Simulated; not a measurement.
# O8P2H4Rb2, PBE: a self-consistent calculation at fixed positions

Program: an electronic-structure code (development build), plane waves with its own PAW datasets. The cell matches entry 1530148 of the Crystallography Open Database, at 1.038 times its volume per atom.

## Input

Lengths are in Å, energies in eV and positions fractional. Keys for the starting density, mixing and convergence are left out.

```yaml
crystal:
  lattice:
    - [0.0, 5.402568, 3.666173]
    - [0.0, -5.402568, 3.666173]
    - [5.467366, 0.0, -3.666173]
  atoms:
    - { symbol: O, position: [0.2758, 0.0476, 0.0566] }
    - { symbol: O, position: [0.991, 0.2192, 0.9434] }
    - { symbol: O, position: [0.9692, 0.241, 0.4434] }
    - { symbol: O, position: [0.7976, 0.5258, 0.5566] }
    - { symbol: P, position: [0.0, 0.0, 0.0] }
    - { symbol: P, position: [0.75, 0.25, 0.5] }
    - { symbol: H, position: [0.2784, 0.915, 0.9128] }
    - { symbol: H, position: [0.0022, 0.3656, 0.0872] }
    - { symbol: H, position: [0.1156, 0.2522, 0.5872] }
    - { symbol: H, position: [0.665, 0.5284, 0.4128] }
    - { symbol: Rb, position: [0.5165, 0.5165, 0.0] }
    - { symbol: Rb, position: [0.2665, 0.7665, 0.5] }
    - { symbol: O, position: [0.9748, 0.0312, 0.2292] }
    - { symbol: O, position: [0.802, 0.7456, 0.7708] }
    - { symbol: O, position: [0.4956, 0.052, 0.2708] }
    - { symbol: O, position: [0.7812, 0.2248, 0.7292] }
kpoints:
  mp_grid: { grid: [4, 4, 4], shift: [0.0, 0.0, 0.5] }
magnetization:
  spin_polarized: false
scf:
  occupations: { method: fermi_dirac }
  lower_state_search: "off"
hamiltonian:
  pseudopotentials: { kind: paw }
  xc: pbe
basis:
  ecutwfc: 420
```

## Result

- Free energy: -12637.4393 eV per cell, -789.8400 eV per atom (its zero depends on the PAW datasets)
- Energy extrapolated to zero smearing: -12637.4159 eV per cell
- Valence electrons: 80
- k-points at the start of the run: 15
- Spin: not polarised

Electrons near each atom are the smooth valence density's integral over a sphere (radii in Å: O 0.95, P 1.39, H 0.66, Rb 1.40). The spheres may overlap, only waves up to 11 Å⁻¹ are summed, and the values aren't ionic charges.

| Atom | Electrons |
|---|---|
| O 1 | 5.97 |
| O 2 | 5.97 |
| O 3 | 5.97 |
| O 4 | 5.97 |
| P 5 | 9.38 |
| P 6 | 9.38 |
| H 7 | 0.82 |
| H 8 | 0.82 |
| H 9 | 0.82 |
| H 10 | 0.82 |
| Rb 11 | 7.46 |
| Rb 12 | 7.46 |
| O 13 | 5.94 |
| O 14 | 5.94 |
| O 15 | 5.94 |
| O 16 | 5.94 |

Long-wave Fourier components of the smooth valence density, as its integral over the cell times exp(-iG·r), in electrons:

| h k l | d, Å | Re | Im |
|---|---|---|---|
| 0 1 0 | 5.305 | 9.66 | -11.3 |
| 0 1 -1 | 5.305 | 11.3 | 9.66 |
| 1 0 0 | 5.305 | 11.3 | 9.66 |
| 1 0 -1 | 5.305 | 9.66 | -11.3 |
| 1 -1 1 | 3.843 | 19.6 | 0.00 |
| 1 -1 -1 | 3.843 | 19.6 | 0.00 |
| 0 1 1 | 3.124 | 3.09 | -13.1 |
| 0 1 -2 | 3.124 | -13.1 | -3.09 |
| 1 0 1 | 3.124 | -13.1 | -3.09 |
| 1 0 -2 | 3.124 | 3.09 | -13.1 |
| 1 -2 0 | 3.100 | -15.0 | -5.25 |
| 1 -2 1 | 3.100 | 5.25 | -15.0 |
| 2 -1 0 | 3.100 | 5.25 | 15.0 |
| 2 -1 -1 | 3.100 | -15.0 | 5.25 |

This state isn't known to be the ground state.
